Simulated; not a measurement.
# Ir5Ho, r2SCAN: a self-consistent calculation at fixed positions

Program: an electronic-structure code (development build), plane waves with its own PAW datasets. The cell is a known structure type with other elements put in, then strained and with its atoms displaced. It was generated, and needn't be a real material.

## Input

Lengths are in Å, energies in eV and positions fractional. Keys for the starting density, mixing and convergence are left out.

```yaml
crystal:
  lattice:
    - [5.207531, -0.094936, -0.082993]
    - [-2.685983, 4.658941, 0.089362]
    - [-0.068004, 0.045287, 4.237148]
  atoms:
    - { symbol: Ir, position: [0.290167, 0.625399, 0.017127] }
    - { symbol: Ir, position: [0.686705, 0.322618, 0.969075] }
    - { symbol: Ho, position: [0.025264, 0.999371, 0.983651] }
    - { symbol: Ir, position: [0.494576, 0.011623, 0.455604] }
    - { symbol: Ir, position: [0.483467, 0.474818, 0.503562] }
    - { symbol: Ir, position: [0.003097, 0.488591, 0.498075] }
kpoints:
  mp_grid: { grid: [4, 4, 4], shift: [0.0, 0.5, 0.5] }
magnetization:
  spin_polarized: false
scf:
  occupations: { method: fermi_dirac }
  lower_state_search: standard
hamiltonian:
  pseudopotentials: { kind: paw }
  xc: r2scan
basis:
  ecutwfc: 500
```

## Result

- Free energy: -71072.3743 eV per cell, -11845.3957 eV per atom (its zero depends on the PAW datasets)
- Energy extrapolated to zero smearing: -71072.1316 eV per cell
- Valence electrons: 106
- k-points at the start of the run: 32
- Spin: not polarised

Electrons near each atom are the smooth valence density's integral over a sphere (radii in Å: Ir 1.40, Ho 1.40). The spheres may overlap, only waves up to 11 Å⁻¹ are summed, and the values aren't ionic charges.

| Atom | Electrons |
|---|---|
| Ir 1 | 16.33 |
| Ir 2 | 16.37 |
| Ho 3 | 18.90 |
| Ir 4 | 16.27 |
| Ir 5 | 16.27 |
| Ir 6 | 16.53 |

Long-wave Fourier components of the smooth valence density, as its integral over the cell times exp(-iG·r), in electrons:

| h k l | d, Å | Re | Im |
|---|---|---|---|
| 0 1 0 | 4.609 | -11.6 | -6.52 |
| 1 -1 0 | 4.601 | -12.2 | -2.28 |
| 1 0 0 | 4.464 | -5.01 | -5.35 |
| 0 0 1 | 4.235 | 3.66 | -0.62 |
| 1 -1 -1 | 3.177 | 9.18 | -4.27 |
| 0 1 1 | 3.150 | 15.2 | -0.31 |
| 1 0 -1 | 3.099 | 19.7 | -4.58 |
| 0 1 -1 | 3.087 | 10.2 | 2.91 |
| 1 -1 1 | 3.059 | 13.7 | 3.42 |
| 1 0 1 | 3.046 | 13.9 | 2.15 |
| 1 -2 0 | 2.688 | 20.5 | -7.66 |
| 1 1 0 | 2.605 | 18.9 | 4.06 |
| 2 -1 0 | 2.602 | 19.0 | -2.40 |
| 1 -2 -1 | 2.305 | 31.3 | -7.85 |

This state isn't known to be the ground state.
